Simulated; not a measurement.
# Ru4Se8, a composed functional: a self-consistent calculation at fixed positions

Program: an electronic-structure code (development build), plane waves with its own PAW datasets. The cell is a known structure type with other elements put in, at an estimated volume. It was generated, and needn't be a real material.

## Input

Lengths are in Å, energies in eV and positions fractional. Keys for the starting density, mixing and convergence are left out.

```yaml
crystal:
  lattice:
    - [5.897819, 0.0, 0.0]
    - [0.0, 5.897819, 0.0]
    - [0.0, 0.0, 5.897819]
  atoms:
    - { symbol: Ru, position: [0.0, 0.0, 0.0] }
    - { symbol: Ru, position: [0.5, 0.0, 0.5] }
    - { symbol: Ru, position: [0.5, 0.5, 0.0] }
    - { symbol: Ru, position: [0.0, 0.5, 0.5] }
    - { symbol: Se, position: [0.625, 0.625, 0.625] }
    - { symbol: Se, position: [0.875, 0.375, 0.125] }
    - { symbol: Se, position: [0.125, 0.875, 0.375] }
    - { symbol: Se, position: [0.375, 0.125, 0.875] }
    - { symbol: Se, position: [0.375, 0.375, 0.375] }
    - { symbol: Se, position: [0.125, 0.625, 0.875] }
    - { symbol: Se, position: [0.875, 0.125, 0.625] }
    - { symbol: Se, position: [0.625, 0.875, 0.125] }
kpoints:
  mp_grid: { grid: [3, 3, 3], shift: [0.5, 0.5, 0.5] }
magnetization:
  spin_polarized: false
scf:
  occupations: { method: fermi_dirac, width: 0.0596 }
  lower_state_search: "off"
hamiltonian:
  pseudopotentials: { kind: paw }
  xc: { exchange: r2scan, correlation: pbesol }
basis:
  ecutwfc: 500
```

## Result

- Free energy: -67472.1902 eV per cell, -5622.6825 eV per atom (its zero depends on the PAW datasets)
- Energy extrapolated to zero smearing: -67472.1901 eV per cell
- Valence electrons: 192
- k-points at the start of the run: 4
- Spin: not polarised

Electrons near each atom are the smooth valence density's integral over a sphere (radii in Å: Ru 1.40, Se 1.40). The spheres may overlap, only waves up to 11 Å⁻¹ are summed, and the values aren't ionic charges.

| Atom | Electrons |
|---|---|
| Ru 1 | 15.47 |
| Ru 2 | 15.47 |
| Ru 3 | 15.47 |
| Ru 4 | 15.47 |
| Se 5 | 15.30 |
| Se 6 | 15.30 |
| Se 7 | 15.30 |
| Se 8 | 15.30 |
| Se 9 | 15.30 |
| Se 10 | 15.30 |
| Se 11 | 15.30 |
| Se 12 | 15.30 |

Long-wave Fourier components of the smooth valence density, as its integral over the cell times exp(-iG·r), in electrons:

| h k l | d, Å | Re | Im |
|---|---|---|---|
| 1 1 1 | 3.405 | 10.0 | 0.00 |
| 1 1 -1 | 3.405 | 10.0 | 0.00 |
| 1 -1 1 | 3.405 | 10.0 | 0.00 |
| 1 -1 -1 | 3.405 | 10.0 | 0.00 |
| 0 0 2 | 2.949 | 38.3 | 0.00 |
| 0 2 0 | 2.949 | 38.3 | 0.00 |
| 2 0 0 | 2.949 | 38.3 | 0.00 |
| 0 2 1 | 2.638 | 56.1 | 0.00 |
| 0 2 -1 | 2.638 | -56.1 | 0.00 |
| 1 0 2 | 2.638 | 56.1 | 0.00 |
| 1 0 -2 | 2.638 | -56.1 | 0.00 |
| 2 1 0 | 2.638 | 56.1 | 0.00 |
| 2 -1 0 | 2.638 | -56.1 | 0.00 |
| 1 1 2 | 2.408 | -37.0 | 0.00 |

This state isn't known to be the ground state.
